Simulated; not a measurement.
# Au3, PBE: a self-consistent calculation at fixed positions

Program: an electronic-structure code (development build), plane waves with its own PAW datasets. The cell is a crystal's, with a point defect. It was generated, and needn't be a real material.

## Input

Lengths are in Å, energies in eV and positions fractional. Keys for the starting density, mixing and convergence are left out.

```yaml
crystal:
  lattice:
    - [-2.039545, 0.004069, 2.03754]
    - [2.042656, -4.088556, 2.032514]
    - [2.03949, 4.093527, 2.045622]
  atoms:
    - { symbol: Au, position: [0.932626, 0.008766, 0.961496] }
    - { symbol: Au, position: [0.514806, 0.024346, 0.51351] }
    - { symbol: Au, position: [0.456008, 0.470583, 0.996191] }
kpoints:
  mp_grid: { grid: [6, 4, 4], shift: [0.5, 0.5, 0.5] }
magnetization:
  spin_polarized: false
scf:
  occupations: { method: fermi_dirac }
  lower_state_search: "off"
hamiltonian:
  pseudopotentials: { kind: paw }
  xc: pbe
basis:
  ecutwfc: 420
```

## Result

- Free energy: -39447.1432 eV per cell, -13149.0477 eV per atom (its zero depends on the PAW datasets)
- Energy extrapolated to zero smearing: -39447.1296 eV per cell
- Valence electrons: 57
- k-points at the start of the run: 48
- Spin: not polarised

Electrons near each atom are the smooth valence density's integral over a sphere (radii in Å: Au 1.40). The spheres may overlap, only waves up to 11 Å⁻¹ are summed, and the values aren't ionic charges.

| Atom | Electrons |
|---|---|
| Au 1 | 17.88 |
| Au 2 | 17.82 |
| Au 3 | 17.81 |

Long-wave Fourier components of the smooth valence density, as its integral over the cell times exp(-iG·r), in electrons:

| h k l | d, Å | Re | Im |
|---|---|---|---|
| 0 0 1 | 4.719 | 15.0 | 5.38 |
| 0 1 0 | 4.712 | 15.4 | -6.03 |
| 0 1 -1 | 4.091 | -14.9 | -5.58 |
| 0 1 1 | 2.885 | -10.9 | 2.39 |
| 1 0 0 | 2.883 | -11.8 | 2.61 |
| 0 1 -2 | 2.467 | 8.28 | -6.04 |
| 0 2 -1 | 2.464 | 8.60 | 2.02 |
| 1 -1 0 | 2.462 | 8.40 | 4.67 |
| 1 0 1 | 2.461 | 7.74 | 1.34 |
| 1 0 -1 | 2.459 | 9.62 | -0.70 |
| 1 1 0 | 2.457 | 8.13 | 9.97 |
| 1 -1 1 | 2.360 | 24.8 | 6.76 |
| 0 0 2 | 2.360 | 25.9 | 3.08 |
| 0 2 0 | 2.356 | 26.0 | -0.42 |

This state isn't known to be the ground state.
